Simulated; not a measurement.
# Pr2O2I2, a composed functional: a self-consistent calculation at fixed positions

Program: an electronic-structure code (development build), plane waves with its own PAW datasets. The cell matches entry 1530611 of the Crystallography Open Database, at 1.022 times its volume per atom.

## Input

Lengths are in Å, energies in eV and positions fractional. Keys for the starting density, mixing and convergence are left out.

```yaml
crystal:
  lattice:
    - [4.1151996, 0.0, 0.0]
    - [0.0, 4.1151996, 0.0]
    - [0.0, 0.0, 9.22747399]
  atoms:
    - { symbol: Pr, position: [0.0, 0.5, 0.131], spin: 2.0 }
    - { symbol: Pr, position: [0.5, 0.0, 0.869], spin: 2.0 }
    - { symbol: O, position: [0.0, 0.0, 0.0], spin: 0.0 }
    - { symbol: O, position: [0.5, 0.5, 0.0], spin: 0.0 }
    - { symbol: I, position: [0.0, 0.5, 0.672], spin: 0.0 }
    - { symbol: I, position: [0.5, 0.0, 0.328], spin: 0.0 }
kpoints:
  mp_grid: { grid: [3, 3, 1], shift: [0, 0, 0] }
magnetization:
  spin_polarized: true
scf:
  occupations: { method: methfessel_paxton, width: 0.0479 }
hamiltonian:
  pseudopotentials: { kind: paw }
  xc: { preset: r2scan0, exx: 0.117 }
basis:
  ecutwfc: 500
```

## Result

The hybrid ran on the mesh above. Its free energy and density were then corrected to a 5×5×2 mesh, by adding the change that an r2SCAN run showed between the two meshes.

- Free energy: -30102.1750 eV per cell, -5017.0292 eV per atom (its zero depends on the PAW datasets)
- Valence electrons: 72
- k-points at the start of the run: 3
- Spin: collinear
- Total spin moment of the cell: about 4.0 μB

Electrons near each atom are the smooth valence density's integral over a sphere (radii in Å: Pr 1.40, O 0.95, I 1.40). The spheres may overlap, only waves up to 11 Å⁻¹ are summed, and the values aren't ionic charges. The spin moments are the program's own, from other spheres that don't overlap.

| Atom | Electrons | Spin moment, μB |
|---|---|---|
| Pr 1 | 10.34 | 1.93 |
| Pr 2 | 10.34 | 1.93 |
| O 3 | 5.73 | -0.04 |
| O 4 | 5.73 | -0.04 |
| I 5 | 15.16 | -0.01 |
| I 6 | 15.16 | -0.01 |

Long-wave Fourier components of the smooth valence density, as its integral over the cell times exp(-iG·r), in electrons:

| h k l | d, Å | Re | Im |
|---|---|---|---|
| 0 0 1 | 9.227 | 12.5 | 0.00 |
| 0 0 2 | 4.614 | -5.18 | 0.00 |
| 0 1 1 | 3.758 | 0.00 | -10.6 |
| 0 1 -1 | 3.758 | 0.00 | 10.6 |
| 1 0 1 | 3.758 | 0.00 | 10.6 |
| 1 0 -1 | 3.758 | 0.00 | -10.6 |
| 0 0 3 | 3.076 | 20.7 | 0.00 |
| 0 1 2 | 3.071 | 0.00 | 28.7 |
| 0 1 -2 | 3.071 | 0.00 | -28.7 |
| 1 0 2 | 3.071 | 0.00 | -28.7 |
| 1 0 -2 | 3.071 | 0.00 | 28.7 |
| 1 1 0 | 2.910 | -21.4 | 0.00 |
| 1 -1 0 | 2.910 | -21.4 | 0.00 |
| 1 1 1 | 2.775 | 10.7 | 0.00 |

This state isn't known to be the ground state. A hybrid can settle in a wrong state on a partly filled d or f shell, so these values are doubtful.
